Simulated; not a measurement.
# Cl2Mn, a composed functional: a self-consistent calculation at fixed positions

Program: an electronic-structure code (development build), plane waves with its own PAW datasets. The cell is a known structure type with other elements put in, at an estimated volume. It was generated, and needn't be a real material.

## Input

Lengths are in Å, energies in eV and positions fractional. Keys for the starting density, mixing and convergence are left out.

```yaml
crystal:
  lattice:
    - [1.778772, 3.080922, 0.0]
    - [-1.778772, 3.080922, 0.0]
    - [0.0, -2.053945, 5.80224]
  atoms:
    - { symbol: Cl, position: [0.273, 0.273, 0.819], spin: 0.0 }
    - { symbol: Cl, position: [0.727, 0.727, 0.181], spin: 0.0 }
    - { symbol: Mn, position: [0.0, 0.0, 0.0], spin: 4.5 }
kpoints:
  mp_grid: { grid: [6, 6, 3], shift: [0, 0, 0] }
magnetization:
  spin_polarized: true
scf:
  occupations: { method: fermi_dirac }
hamiltonian:
  pseudopotentials: { kind: paw }
  xc:
    exchange: pbe
    correlation: pbe
    exx: { coeff: 0.268, omega: 0.295 }
basis:
  ecutwfc: 420
```

## Result

- Free energy: -6061.5669 eV per cell, -2020.5223 eV per atom (its zero depends on the PAW datasets)
- Energy extrapolated to zero smearing: -6061.5669 eV per cell
- Valence electrons: 29
- k-points at the start of the run: 34
- Spin: collinear
- Total spin moment of the cell: about 5.0 μB

Electrons near each atom are the smooth valence density's integral over a sphere (radii in Å: Cl 1.28, Mn 1.40). The spheres may overlap, only waves up to 11 Å⁻¹ are summed, and the values aren't ionic charges. The spin moments are the program's own, from other spheres that don't overlap.

| Atom | Electrons | Spin moment, μB |
|---|---|---|
| Cl 1 | 6.49 | 0.13 |
| Cl 2 | 6.49 | 0.13 |
| Mn 3 | 14.63 | 4.24 |

Long-wave Fourier components of the smooth valence density, as its integral over the cell times exp(-iG·r), in electrons:

| h k l | d, Å | Re | Im |
|---|---|---|---|
| 0 0 1 | 5.802 | 18.1 | 0.00 |
| 1 1 -1 | 3.034 | 9.35 | 0.00 |
| 0 1 0 | 3.034 | 9.35 | 0.00 |
| 1 0 0 | 3.034 | 9.35 | 0.00 |
| 1 1 0 | 2.904 | 3.65 | 0.00 |
| 0 1 -1 | 2.904 | 3.65 | 0.00 |
| 1 0 -1 | 2.904 | 3.65 | 0.00 |
| 0 0 2 | 2.901 | 5.94 | 0.00 |
| 0 1 1 | 2.514 | 13.6 | 0.00 |
| 1 0 1 | 2.514 | 13.6 | 0.00 |
| 1 1 -2 | 2.514 | 13.6 | 0.00 |
| 0 1 -2 | 2.307 | 5.72 | 0.00 |
| 1 0 -2 | 2.307 | 5.72 | 0.00 |
| 1 1 1 | 2.307 | 5.72 | 0.00 |

This state isn't known to be the ground state.
